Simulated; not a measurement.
# Cu2Se2Pb2O2, r2SCAN +U: a self-consistent calculation at fixed positions

Program: an electronic-structure code (development build), plane waves with its own PAW datasets. The cell is a known structure type with other elements put in, then strained and with its atoms displaced. It was generated, and needn't be a real material.

## Input

Lengths are in Å, energies in eV and positions fractional. Keys for the starting density, mixing and convergence are left out.

```yaml
crystal:
  lattice:
    - [4.35507, -0.015051, 0.005025]
    - [-0.015051, 4.281669, -0.012501]
    - [0.011367, -0.028277, 9.67431]
  atoms:
    - { symbol: Cu, position: [0.749872, 0.262189, 0.491661] }
    - { symbol: Cu, position: [0.259058, 0.75364, 0.512132] }
    - { symbol: Se, position: [0.245753, 0.271386, 0.345036] }
    - { symbol: Se, position: [0.743837, 0.771484, 0.650329] }
    - { symbol: Pb, position: [0.262822, 0.763236, 0.001392] }
    - { symbol: Pb, position: [0.75939, 0.222961, 0.000551] }
    - { symbol: O, position: [0.265224, 0.273325, 0.927618] }
    - { symbol: O, position: [0.728915, 0.756948, 0.065269] }
kpoints:
  mp_grid: { grid: [4, 4, 2], shift: [0.5, 0.5, 0.5] }
magnetization:
  spin_polarized: true
scf:
  occupations: { method: fermi_dirac }
hamiltonian:
  pseudopotentials: { kind: paw }
  xc: r2scan
  hubbard:
    projectors: all-electron-ortho-atomic
    sites: [{ species: Cu, l: d, u_eff: 5.19 }]
basis:
  ecutwfc: 500
```

## Result

- Free energy: -49192.2610 eV per cell, -6149.0326 eV per atom (its zero depends on the PAW datasets)
- Energy extrapolated to zero smearing: -49192.1658 eV per cell
- Valence electrons: 110
- k-points at the start of the run: 16
- Spin: collinear, with every site's spin moment under 0.01 μB

Electrons near each atom are the smooth valence density's integral over a sphere (radii in Å: Cu 1.40, Se 1.40, Pb 1.40, O 0.95). The spheres may overlap, only waves up to 11 Å⁻¹ are summed, and the values aren't ionic charges.

| Atom | Electrons |
|---|---|
| Cu 1 | 18.27 |
| Cu 2 | 18.28 |
| Se 3 | 14.88 |
| Se 4 | 14.92 |
| Pb 5 | 12.14 |
| Pb 6 | 12.14 |
| O 7 | 5.66 |
| O 8 | 5.72 |

Long-wave Fourier components of the smooth valence density, as its integral over the cell times exp(-iG·r), in electrons:

| h k l | d, Å | Re | Im |
|---|---|---|---|
| 0 0 1 | 9.674 | -18.0 | 0.27 |
| 0 0 2 | 4.837 | 52.3 | -1.01 |
| 1 0 0 | 4.355 | -2.49 | 0.00 |
| 0 1 0 | 4.282 | 1.05 | 0.19 |
| 1 0 1 | 3.975 | -14.5 | -0.94 |
| 1 0 -1 | 3.968 | 14.1 | 0.41 |
| 0 1 -1 | 3.924 | 20.7 | -2.49 |
| 0 1 1 | 3.907 | -15.3 | 2.32 |
| 1 0 2 | 3.240 | 22.9 | 2.02 |
| 1 0 -2 | 3.233 | -26.2 | 0.11 |
| 0 0 3 | 3.225 | 11.0 | 1.88 |
| 0 1 -2 | 3.215 | -31.1 | 4.77 |
| 0 1 2 | 3.197 | 33.1 | -2.76 |
| 1 -1 0 | 3.064 | -13.5 | 5.72 |

This state isn't known to be the ground state.
